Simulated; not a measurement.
# GeBaGaH, r2SCAN: a self-consistent calculation at fixed positions

Program: an electronic-structure code (development build), plane waves with its own PAW datasets. The cell is strained, with displaced atoms. It was generated, and needn't be a real material.

## Input

Lengths are in Å, energies in eV and positions fractional. Keys for the starting density, mixing and convergence are left out.

```yaml
crystal:
  lattice:
    - [2.205651, 3.823837, -0.004026]
    - [-2.210045, 3.826374, -0.003937]
    - [-0.000106, -0.005504, 5.297503]
  atoms:
    - { symbol: Ge, position: [0.327181, 0.360244, 0.442092] }
    - { symbol: Ba, position: [0.004807, 0.021669, 0.985627] }
    - { symbol: Ga, position: [0.675372, 0.687248, 0.544253] }
    - { symbol: H, position: [0.665252, 0.670789, 0.877228] }
kpoints:
  mp_grid: { grid: [5, 5, 4], shift: [0.0, 0.0, 0.0] }
magnetization:
  spin_polarized: false
scf:
  occupations: { method: fermi_dirac }
  lower_state_search: "off"
hamiltonian:
  pseudopotentials: { kind: paw }
  xc: r2scan
basis:
  ecutwfc: 500
```

## Result

- Free energy: -14075.9444 eV per cell, -3518.9861 eV per atom (its zero depends on the PAW datasets)
- Energy extrapolated to zero smearing: -14075.9416 eV per cell
- Valence electrons: 38
- k-points at the start of the run: 51
- Spin: not polarised

Electrons near each atom are the smooth valence density's integral over a sphere (radii in Å: Ge 1.40, Ba 1.40, Ga 1.40, H 0.66). The spheres may overlap, only waves up to 11 Å⁻¹ are summed, and the values aren't ionic charges.

| Atom | Electrons |
|---|---|
| Ge 1 | 12.94 |
| Ba 2 | 7.34 |
| Ga 3 | 12.07 |
| H 4 | 0.68 |

Long-wave Fourier components of the smooth valence density, as its integral over the cell times exp(-iG·r), in electrons:

| h k l | d, Å | Re | Im |
|---|---|---|---|
| 0 0 1 | 5.298 | -15.0 | -0.02 |
| 0 1 0 | 3.826 | -6.54 | 0.98 |
| 1 1 0 | 3.825 | -6.48 | 0.93 |
| 1 0 0 | 3.822 | -5.32 | -0.11 |
| 1 1 -1 | 3.104 | 6.87 | -2.61 |
| 0 1 -1 | 3.103 | 18.1 | -2.48 |
| 1 0 -1 | 3.101 | 17.5 | 0.03 |
| 0 1 1 | 3.100 | 7.10 | 0.26 |
| 1 0 1 | 3.098 | 5.78 | 1.17 |
| 1 1 1 | 3.098 | 18.3 | -3.07 |
| 0 0 2 | 2.649 | 16.4 | 2.61 |
| 1 2 0 | 2.209 | 16.6 | -5.09 |
| 1 -1 0 | 2.208 | 17.1 | 2.35 |
| 2 1 0 | 2.207 | 17.1 | -2.78 |

This state isn't known to be the ground state.
